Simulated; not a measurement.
# PB2, PBE: a self-consistent calculation at fixed positions

Program: an electronic-structure code (development build), plane waves with its own PAW datasets. The cell is a crystal's, with a point defect. It was generated, and needn't be a real material.

## Input

Lengths are in Å, energies in eV and positions fractional. Keys for the starting density, mixing and convergence are left out.

```yaml
crystal:
  lattice:
    - [0.010853, 2.731536, 0.025126]
    - [2.806525, 0.010798, -0.020194]
    - [1.433471, 1.340491, -3.374015]
  atoms:
    - { symbol: P, position: [0.316147, 0.338059, 0.400086] }
    - { symbol: B, position: [0.694367, 0.619428, 0.726188] }
    - { symbol: B, position: [0.992811, 0.963921, 0.976549] }
kpoints:
  mp_grid: { grid: [7, 7, 5], shift: [0.0, 0.5, 0.5] }
magnetization:
  spin_polarized: false
scf:
  occupations: { method: gaussian, width: 0.2793 }
hamiltonian:
  pseudopotentials: { kind: paw }
  xc: pbe
basis:
  ecutwfc: 420
```

## Result

- Free energy: -1063.1432 eV per cell, -354.3811 eV per atom (its zero depends on the PAW datasets)
- Energy extrapolated to zero smearing: -1063.1232 eV per cell
- Valence electrons: 11
- k-points at the start of the run: 123
- Spin: not polarised

Electrons near each atom are the smooth valence density's integral over a sphere (radii in Å: P 1.39, B 1.15). The spheres may overlap, only waves up to 11 Å⁻¹ are summed, and the values aren't ionic charges.

| Atom | Electrons |
|---|---|
| P 1 | 5.22 |
| B 2 | 2.92 |
| B 3 | 2.91 |

Long-wave Fourier components of the smooth valence density, as its integral over the cell times exp(-iG·r), in electrons:

| h k l | d, Å | Re | Im |
|---|---|---|---|
| 0 0 1 | 3.376 | -0.45 | 0.56 |
| 0 1 1 | 2.605 | 0.30 | 0.74 |
| 0 1 0 | 2.578 | -0.37 | -0.09 |
| 1 0 0 | 2.548 | 0.23 | -0.05 |
| 1 0 1 | 2.516 | -0.14 | 0.83 |
| 1 1 1 | 1.965 | 1.02 | -0.01 |
| 1 -1 0 | 1.949 | 0.99 | -0.24 |
| 0 1 2 | 1.768 | 0.36 | 0.04 |
| 1 0 -1 | 1.753 | 0.42 | -0.01 |
| 0 1 -1 | 1.743 | 0.33 | 0.13 |
| 1 0 2 | 1.721 | 0.21 | -0.03 |
| 1 -1 -1 | 1.705 | 0.07 | -0.24 |
| 1 1 0 | 1.700 | 0.07 | -0.16 |
| 1 1 2 | 1.696 | 0.18 | 0.31 |

This state isn't known to be the ground state.
